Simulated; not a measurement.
# Nd4Au4Pb2, a composed functional: a self-consistent calculation at fixed positions

Program: an electronic-structure code (development build), plane waves with its own PAW datasets. The cell is a known structure type with other elements put in, then strained and with its atoms displaced. It was generated, and needn't be a real material.

## Input

Lengths are in Å, energies in eV and positions fractional. Keys for the starting density, mixing and convergence are left out.

```yaml
crystal:
  lattice:
    - [7.761438, 0.010389, 0.093735]
    - [0.010389, 8.142889, -0.081164]
    - [0.045814, -0.03967, 4.00683]
  atoms:
    - { symbol: Nd, position: [0.155926, 0.656221, 0.557676] }
    - { symbol: Nd, position: [0.299795, 0.180784, 0.522748] }
    - { symbol: Nd, position: [0.801247, 0.276214, 0.509119] }
    - { symbol: Nd, position: [0.696492, 0.802268, 0.475304] }
    - { symbol: Au, position: [0.368288, 0.850682, 0.988425] }
    - { symbol: Au, position: [0.117028, 0.369878, 0.042051] }
    - { symbol: Au, position: [0.627206, 0.116411, 0.009404] }
    - { symbol: Au, position: [0.871092, 0.607049, 0.02276] }
    - { symbol: Pb, position: [0.004282, 0.994671, 0.007627] }
    - { symbol: Pb, position: [0.477706, 0.509203, 0.003883] }
kpoints:
  mp_grid: { grid: [3, 3, 5], shift: [0.0, 0.0, 0.5] }
magnetization:
  spin_polarized: false
scf:
  occupations: { method: fermi_dirac, width: 0.1005 }
  lower_state_search: "off"
hamiltonian:
  pseudopotentials: { kind: paw }
  xc: { exchange: { slater: 0.6, rpw86: 0.4 }, correlation: pbesol }
basis:
  ecutwfc: 420
```

## Result

- Free energy: -104166.7444 eV per cell, -10416.6744 eV per atom (its zero depends on the PAW datasets)
- Energy extrapolated to zero smearing: -104165.5057 eV per cell
- Valence electrons: 160
- k-points at the start of the run: 23
- Spin: not polarised

Electrons near each atom are the smooth valence density's integral over a sphere (radii in Å: Nd 1.40, Au 1.40, Pb 1.40). The spheres may overlap, only waves up to 11 Å⁻¹ are summed, and the values aren't ionic charges.

| Atom | Electrons |
|---|---|
| Nd 1 | 11.57 |
| Nd 2 | 11.52 |
| Nd 3 | 11.58 |
| Nd 4 | 11.54 |
| Au 5 | 17.86 |
| Au 6 | 17.98 |
| Au 7 | 17.95 |
| Au 8 | 17.98 |
| Pb 9 | 12.10 |
| Pb 10 | 12.07 |

Long-wave Fourier components of the smooth valence density, as its integral over the cell times exp(-iG·r), in electrons:

| h k l | d, Å | Re | Im |
|---|---|---|---|
| 0 1 0 | 8.142 | -1.99 | 0.30 |
| 1 0 0 | 7.760 | 4.03 | -0.14 |
| 1 1 0 | 5.625 | -15.1 | 1.30 |
| 1 -1 0 | 5.609 | -16.9 | 5.54 |
| 0 2 0 | 4.071 | -5.82 | -7.45 |
| 0 0 1 | 4.005 | 41.5 | -2.76 |
| 2 0 0 | 3.880 | -6.17 | -0.99 |
| 0 1 -1 | 3.623 | 0.61 | 0.75 |
| 1 2 0 | 3.609 | 21.4 | -0.31 |
| 1 -2 0 | 3.600 | -15.6 | -0.52 |
| 1 0 1 | 3.594 | 3.28 | -4.55 |
| 0 1 1 | 3.566 | -4.12 | 4.94 |
| 1 0 -1 | 3.526 | -5.61 | 0.41 |
| 2 1 0 | 3.507 | -21.1 | -0.22 |

This state isn't known to be the ground state.
